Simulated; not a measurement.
# Si8Zr4Li4P4, a composed functional: a self-consistent calculation at fixed positions

Program: an electronic-structure code (development build), plane waves with its own PAW datasets. The cell is a stack of two films. It was generated, and needn't be a real material.

## Input

Lengths are in Å, energies in eV and positions fractional. Keys for the starting density, mixing and convergence are left out.

```yaml
crystal:
  lattice:
    - [3.294395, -0.013108, -0.018316]
    - [-0.026265, 6.68761, 0.159472]
    - [-0.076622, 0.332942, 14.08225]
  atoms:
    - { symbol: Si, position: [0.683563, 0.961385, 0.28408] }
    - { symbol: Si, position: [0.72559, 0.072825, 0.590683] }
    - { symbol: Si, position: [0.147239, 0.902264, 0.130145] }
    - { symbol: Si, position: [0.174243, 0.009248, 0.441702] }
    - { symbol: Zr, position: [0.659723, 0.622453, 0.171835] }
    - { symbol: Zr, position: [0.654537, 0.721562, 0.484691] }
    - { symbol: Zr, position: [0.161061, 0.231159, 0.237376] }
    - { symbol: Zr, position: [0.164821, 0.360098, 0.547179] }
    - { symbol: Si, position: [0.682003, 0.261931, 0.067351] }
    - { symbol: Si, position: [0.682397, 0.363202, 0.37725] }
    - { symbol: Si, position: [0.163055, 0.488276, 0.026447] }
    - { symbol: Si, position: [0.187849, 0.598494, 0.329602] }
    - { symbol: Li, position: [0.119348, 0.000568, 0.692939] }
    - { symbol: Li, position: [0.619843, 0.64964, 0.689142] }
    - { symbol: Li, position: [0.61871, 0.495687, 0.844313] }
    - { symbol: Li, position: [0.116287, 0.145139, 0.844312] }
    - { symbol: P, position: [0.106459, 0.456482, 0.750078] }
    - { symbol: P, position: [0.610911, 0.200933, 0.935043] }
    - { symbol: P, position: [0.62489, 0.944148, 0.787033] }
    - { symbol: P, position: [0.08157, 0.710437, 0.904639] }
kpoints:
  mp_grid: { grid: [6, 3, 2], shift: [0.5, 0.5, 0.0] }
magnetization:
  spin_polarized: false
scf:
  occupations: { method: fermi_dirac, width: 0.0879 }
  lower_state_search: "off"
hamiltonian:
  pseudopotentials: { kind: paw }
  xc:
    exchange: { pbe: { weight: 1.0, kappa: 0.541, mu: 0.1444 } }
    correlation: { pbe: { weight: 1.0, beta: 0.0885 } }
basis:
  ecutwfc: 420
```

## Result

- Free energy: -25228.1214 eV per cell, -1261.4061 eV per atom (its zero depends on the PAW datasets)
- Energy extrapolated to zero smearing: -25227.9817 eV per cell
- Valence electrons: 112
- k-points at the start of the run: 18
- Spin: not polarised

Electrons near each atom are the smooth valence density's integral over a sphere (radii in Å: Si 1.40, Zr 1.40, Li 1.40, P 1.39). The spheres may overlap, only waves up to 11 Å⁻¹ are summed, and the values aren't ionic charges.

| Atom | Electrons |
|---|---|
| Si 1 | 3.50 |
| Si 2 | 3.53 |
| Si 3 | 3.33 |
| Si 4 | 3.42 |
| Zr 5 | 10.35 |
| Zr 6 | 10.25 |
| Zr 7 | 10.41 |
| Zr 8 | 10.22 |
| Si 9 | 4.09 |
| Si 10 | 3.61 |
| Si 11 | 3.71 |
| Si 12 | 3.62 |
| Li 13 | 3.90 |
| Li 14 | 3.32 |
| Li 15 | 3.92 |
| Li 16 | 3.91 |
| P 17 | 4.42 |
| P 18 | 4.83 |
| P 19 | 4.45 |
| P 20 | 4.33 |

Long-wave Fourier components of the smooth valence density, as its integral over the cell times exp(-iG·r), in electrons:

| h k l | d, Å | Re | Im |
|---|---|---|---|
| 0 0 1 | 14.070 | -7.88 | -9.04 |
| 0 0 2 | 7.035 | -2.73 | -4.10 |
| 0 1 0 | 6.682 | -10.6 | -3.49 |
| 0 1 1 | 6.150 | -0.08 | 1.43 |
| 0 1 -1 | 5.928 | 0.56 | -4.84 |
| 0 1 2 | 4.964 | -5.10 | 6.81 |
| 0 1 -2 | 4.734 | -3.53 | -1.48 |
| 0 0 3 | 4.690 | -21.2 | 8.61 |
| 0 1 3 | 3.927 | 18.2 | -7.50 |
| 0 1 -3 | 3.756 | -7.31 | -6.13 |
| 0 0 4 | 3.517 | 10.1 | 3.75 |
| 0 2 0 | 3.341 | -6.80 | -6.35 |
| 1 0 0 | 3.294 | 0.77 | 0.75 |
| 0 2 1 | 3.286 | -2.96 | 2.03 |

This state isn't known to be the ground state.
